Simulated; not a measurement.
# Cr2S4Li2, PBE: a self-consistent calculation at fixed positions

Program: an electronic-structure code (development build), plane waves with its own PAW datasets. The cell is strained, with displaced atoms. It was generated, and needn't be a real material.

## Input

Lengths are in Å, energies in eV and positions fractional. Keys for the starting density, mixing and convergence are left out.

```yaml
crystal:
  lattice:
    - [4.98098, 2.938437, 0.04407]
    - [-1.720818, 3.043212, 0.074816]
    - [1.603303, 3.125846, 6.258109]
  atoms:
    - { symbol: Cr, position: [0.992918, 0.987939, 0.02531] }
    - { symbol: Cr, position: [0.49108, 0.520361, 0.997703] }
    - { symbol: S, position: [0.048521, 0.409753, 0.226314] }
    - { symbol: S, position: [0.549733, 0.85409, 0.21651] }
    - { symbol: S, position: [0.439918, 0.116174, 0.777709] }
    - { symbol: S, position: [0.945818, 0.65137, 0.765712] }
    - { symbol: Li, position: [0.247856, 0.295969, 0.501722] }
    - { symbol: Li, position: [0.736072, 0.768574, 0.511225] }
kpoints:
  mp_grid: { grid: [4, 5, 3], shift: [0.5, 0.5, 0.5] }
magnetization:
  spin_polarized: false
scf:
  occupations: { method: gaussian, width: 0.2406 }
  lower_state_search: "off"
hamiltonian:
  pseudopotentials: { kind: paw }
  xc: pbe
basis:
  ecutwfc: 420
```

## Result

- Free energy: -10778.9105 eV per cell, -1347.3638 eV per atom (its zero depends on the PAW datasets)
- Energy extrapolated to zero smearing: -10778.7547 eV per cell
- Valence electrons: 58
- k-points at the start of the run: 30
- Spin: not polarised

Electrons near each atom are the smooth valence density's integral over a sphere (radii in Å: Cr 1.40, S 1.32, Li 1.40). The spheres may overlap, only waves up to 11 Å⁻¹ are summed, and the values aren't ionic charges.

| Atom | Electrons |
|---|---|
| Cr 1 | 13.50 |
| Cr 2 | 13.52 |
| S 3 | 5.50 |
| S 4 | 5.45 |
| S 5 | 5.43 |
| S 6 | 5.34 |
| Li 7 | 2.77 |
| Li 8 | 2.74 |

Long-wave Fourier components of the smooth valence density, as the integral over the cell of the density times exp(-iG·r), in electrons:

| h k l | d, Å | Re | Im |
|---|---|---|---|
| 0 0 1 | 6.194 | 22.9 | -1.50 |
| 1 0 1 | 5.268 | -0.45 | -2.20 |
| 1 0 0 | 5.211 | -0.08 | -0.27 |
| 0 1 1 | 3.400 | 0.78 | 1.69 |
| 1 0 2 | 3.383 | -0.23 | -3.61 |
| 1 0 -1 | 3.338 | -0.45 | 1.55 |
| 0 1 0 | 3.326 | -0.51 | 3.39 |
| 0 0 2 | 3.097 | 11.6 | -3.51 |
| 1 1 1 | 3.014 | 16.3 | -1.67 |
| 1 -1 0 | 2.966 | 17.6 | 1.97 |
| 2 0 1 | 2.891 | 17.0 | 0.36 |
| 1 1 2 | 2.758 | 20.4 | -1.25 |
| 0 1 2 | 2.724 | 0.48 | -1.73 |
| 1 -1 -1 | 2.706 | 5.67 | 1.17 |

This state isn't known to be the ground state. Spin polarisation was switched off, and a magnetic state may lie much lower.
